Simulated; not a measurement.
# Tl3AsSe3, PBE: a self-consistent calculation at fixed positions

Program: an electronic-structure code (development build), plane waves with its own PAW datasets. The cell is a known structure type with other elements put in, at an estimated volume. It was generated, and needn't be a real material.

## Input

Lengths are in Å, energies in eV and positions fractional. Keys for the starting density, mixing and convergence are left out.

```yaml
crystal:
  lattice:
    - [6.225349, 0.0, 0.0]
    - [-1.702355, 5.988064, 0.0]
    - [-1.702355, -2.253778, 5.547742]
  atoms:
    - { symbol: Tl, position: [0.9957, 0.9957, 0.6088] }
    - { symbol: Tl, position: [0.6088, 0.9957, 0.9957] }
    - { symbol: Tl, position: [0.9957, 0.6088, 0.9957] }
    - { symbol: As, position: [0.4458, 0.4458, 0.4458] }
    - { symbol: Se, position: [0.431, 0.431, 0.067] }
    - { symbol: Se, position: [0.067, 0.431, 0.431] }
    - { symbol: Se, position: [0.431, 0.067, 0.431] }
kpoints:
  mp_grid: { grid: [3, 3, 3], shift: [0.5, 0.5, 0.5] }
magnetization:
  spin_polarized: false
scf:
  occupations: { method: fermi_dirac }
  lower_state_search: "off"
hamiltonian:
  pseudopotentials: { kind: paw }
  xc: pbe
basis:
  ecutwfc: 420
```

## Result

- Free energy: -55597.8316 eV per cell, -7942.5474 eV per atom (its zero depends on the PAW datasets)
- Energy extrapolated to zero smearing: -55597.8297 eV per cell
- Valence electrons: 102
- k-points at the start of the run: 6
- Spin: not polarised

Electrons near each atom are the smooth valence density's integral over a sphere (radii in Å: Tl 1.40, As 1.40, Se 1.40). The spheres may overlap, only waves up to 11 Å⁻¹ are summed, and the values aren't ionic charges.

| Atom | Electrons |
|---|---|
| Tl 1 | 11.17 |
| Tl 2 | 11.17 |
| Tl 3 | 11.17 |
| As 4 | 14.24 |
| Se 5 | 15.02 |
| Se 6 | 15.02 |
| Se 7 | 15.02 |

Long-wave Fourier components of the smooth valence density, as its integral over the cell times exp(-iG·r), in electrons:

| h k l | d, Å | Re | Im |
|---|---|---|---|
| 1 0 0 | 5.548 | -12.2 | -14.8 |
| 0 0 1 | 5.548 | -12.2 | -14.8 |
| 0 1 0 | 5.548 | -12.2 | -14.8 |
| 1 0 -1 | 4.968 | 3.16 | 0.00 |
| 0 1 -1 | 4.968 | 3.16 | 0.00 |
| 1 -1 0 | 4.968 | 3.16 | 0.00 |
| 1 1 -1 | 3.701 | -3.87 | 2.96 |
| 1 -1 1 | 3.701 | -3.87 | 2.96 |
| 1 -1 -1 | 3.701 | -3.87 | -2.96 |
| 0 1 1 | 3.344 | -12.1 | 25.0 |
| 1 0 1 | 3.344 | -12.1 | 25.0 |
| 1 1 0 | 3.344 | -12.1 | 25.0 |
| 0 1 -2 | 2.968 | -16.4 | -1.83 |
| 0 2 -1 | 2.968 | -16.4 | 1.83 |

This state isn't known to be the ground state.
